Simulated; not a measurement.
# AgHg2Ti, HSE06: a self-consistent calculation at fixed positions

Program: an electronic-structure code (development build), plane waves with its own PAW datasets. The cell is strained, with displaced atoms. It was generated, and needn't be a real material.

## Input

Lengths are in Å, energies in eV and positions fractional. Keys for the starting density, mixing and convergence are left out.

```yaml
crystal:
  lattice:
    - [4.373922, -0.171999, -0.061836]
    - [-0.171999, 4.090886, -0.111975]
    - [-0.060494, -0.109547, 4.338205]
  atoms:
    - { symbol: Ag, position: [0.992772, 0.959824, 0.023223] }
    - { symbol: Hg, position: [0.000431, 0.48927, 0.49839] }
    - { symbol: Hg, position: [0.514173, 0.980652, 0.447422] }
    - { symbol: Ti, position: [0.496941, 0.508453, 0.013282] }
kpoints:
  mp_grid: { grid: [3, 3, 3], shift: [0, 0, 0] }
magnetization:
  spin_polarized: false
scf:
  occupations: { method: cold, width: 0.0413 }
hamiltonian:
  pseudopotentials: { kind: paw }
  xc: hse06
basis:
  ecutwfc: 420
```

## Result

The hybrid ran on the mesh above. Its free energy and density were then corrected to a 4×5×4 mesh, by adding the change that a PBE run showed between the two meshes.

- Free energy: -37725.2452 eV per cell, -9431.3113 eV per atom (its zero depends on the PAW datasets)
- Valence electrons: 71
- k-points at the start of the run: 14
- Spin: not polarised

Electrons near each atom are the smooth valence density's integral over a sphere (radii in Å: Ag 1.40, Hg 1.40, Ti 1.40). The spheres may overlap, only waves up to 11 Å⁻¹ are summed, and the values aren't ionic charges.

| Atom | Electrons |
|---|---|
| Ag 1 | 18.17 |
| Hg 2 | 18.69 |
| Hg 3 | 18.76 |
| Ti 4 | 10.57 |

Long-wave Fourier components of the smooth valence density, as its integral over the cell times exp(-iG·r), in electrons:

| h k l | d, Å | Re | Im |
|---|---|---|---|
| 1 0 0 | 4.361 | 6.43 | 1.89 |
| 0 0 1 | 4.332 | -6.27 | -8.27 |
| 0 1 0 | 4.077 | 5.74 | 5.09 |
| 1 0 -1 | 3.123 | 4.33 | -3.40 |
| 1 -1 0 | 3.109 | -5.44 | 1.47 |
| 0 1 -1 | 3.053 | 4.83 | 8.12 |
| 1 0 1 | 3.026 | 5.12 | 2.14 |
| 0 1 1 | 2.891 | 6.59 | -2.05 |
| 1 1 0 | 2.863 | -5.46 | 2.16 |
| 1 -1 1 | 2.549 | 37.8 | -3.25 |
| 1 -1 -1 | 2.503 | 36.2 | -5.93 |
| 1 1 -1 | 2.456 | 35.6 | 2.42 |
| 1 1 1 | 2.326 | 34.0 | 4.99 |
| 2 0 0 | 2.181 | 32.1 | -0.55 |

This state isn't known to be the ground state.
